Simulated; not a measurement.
# Pd3LuB, HSE06 with spin-orbit coupling: a self-consistent calculation at fixed positions

Program: an electronic-structure code (development build), plane waves with its own PAW datasets. The cell is strained, with displaced atoms. It was generated, and needn't be a real material.

## Input

Lengths are in Å, energies in eV and positions fractional. Keys for the starting density, mixing and convergence are left out.

```yaml
crystal:
  lattice:
    - [4.032556, -0.067118, -0.021847]
    - [-0.067118, 4.040065, 0.017481]
    - [-0.021847, 0.017481, 4.082702]
  atoms:
    - { symbol: Pd, position: [0.007295, 0.498788, 0.50512] }
    - { symbol: Pd, position: [0.5077, 0.005807, 0.492537] }
    - { symbol: Pd, position: [0.502903, 0.521727, 0.99826] }
    - { symbol: Lu, position: [0.975859, 0.992293, 0.996013] }
    - { symbol: B, position: [0.49276, 0.503146, 0.502194] }
kpoints:
  mp_grid: { grid: [3, 3, 3], shift: [0, 0, 0] }
magnetization:
  noncollinear: true
  spin_orbit: true
scf:
  occupations: { method: fermi_dirac }
hamiltonian:
  pseudopotentials: { kind: paw_fr }
  xc: hse06
basis:
  ecutwfc: 420
```

## Result

The hybrid ran on the mesh above. Its free energy and density were then corrected to a 5×5×5 mesh, by adding the change that a PBE run showed between the two meshes.

- Free energy: -35815.1172 eV per cell, -7163.0234 eV per atom (its zero depends on the PAW datasets)
- Valence electrons: 82
- k-points at the start of the run: 14
- Spin: spinor wavefunctions, with every site's spin moment under 0.01 μB

Electrons near each atom are the smooth valence density's integral over a sphere (radii in Å: Pd 1.40, Lu 1.40, B 1.15). The spheres may overlap, only waves up to 11 Å⁻¹ are summed, and the values aren't ionic charges.

| Atom | Electrons |
|---|---|
| Pd 1 | 17.91 |
| Pd 2 | 17.90 |
| Pd 3 | 17.89 |
| Lu 4 | 23.01 |
| B 5 | 3.69 |

Long-wave Fourier components of the smooth valence density, as its integral over the cell times exp(-iG·r), in electrons:

| h k l | d, Å | Re | Im |
|---|---|---|---|
| 0 0 1 | 4.082 | 3.86 | 0.48 |
| 0 1 0 | 4.038 | 3.95 | 2.30 |
| 1 0 0 | 4.031 | 3.63 | 3.21 |
| 1 -1 0 | 2.901 | 6.57 | 3.93 |
| 1 0 -1 | 2.884 | 6.51 | 1.62 |
| 0 1 1 | 2.883 | 6.73 | 2.22 |
| 0 1 -1 | 2.859 | 6.82 | 3.44 |
| 1 0 1 | 2.853 | 6.44 | 3.93 |
| 1 1 0 | 2.807 | 6.22 | 2.98 |
| 1 -1 -1 | 2.380 | 41.6 | 1.32 |
| 1 -1 1 | 2.350 | 41.0 | 2.52 |
| 1 1 -1 | 2.314 | 40.1 | -0.29 |
| 1 1 1 | 2.311 | 40.0 | 0.90 |
| 0 0 2 | 2.041 | 36.1 | 1.01 |

This state isn't known to be the ground state.
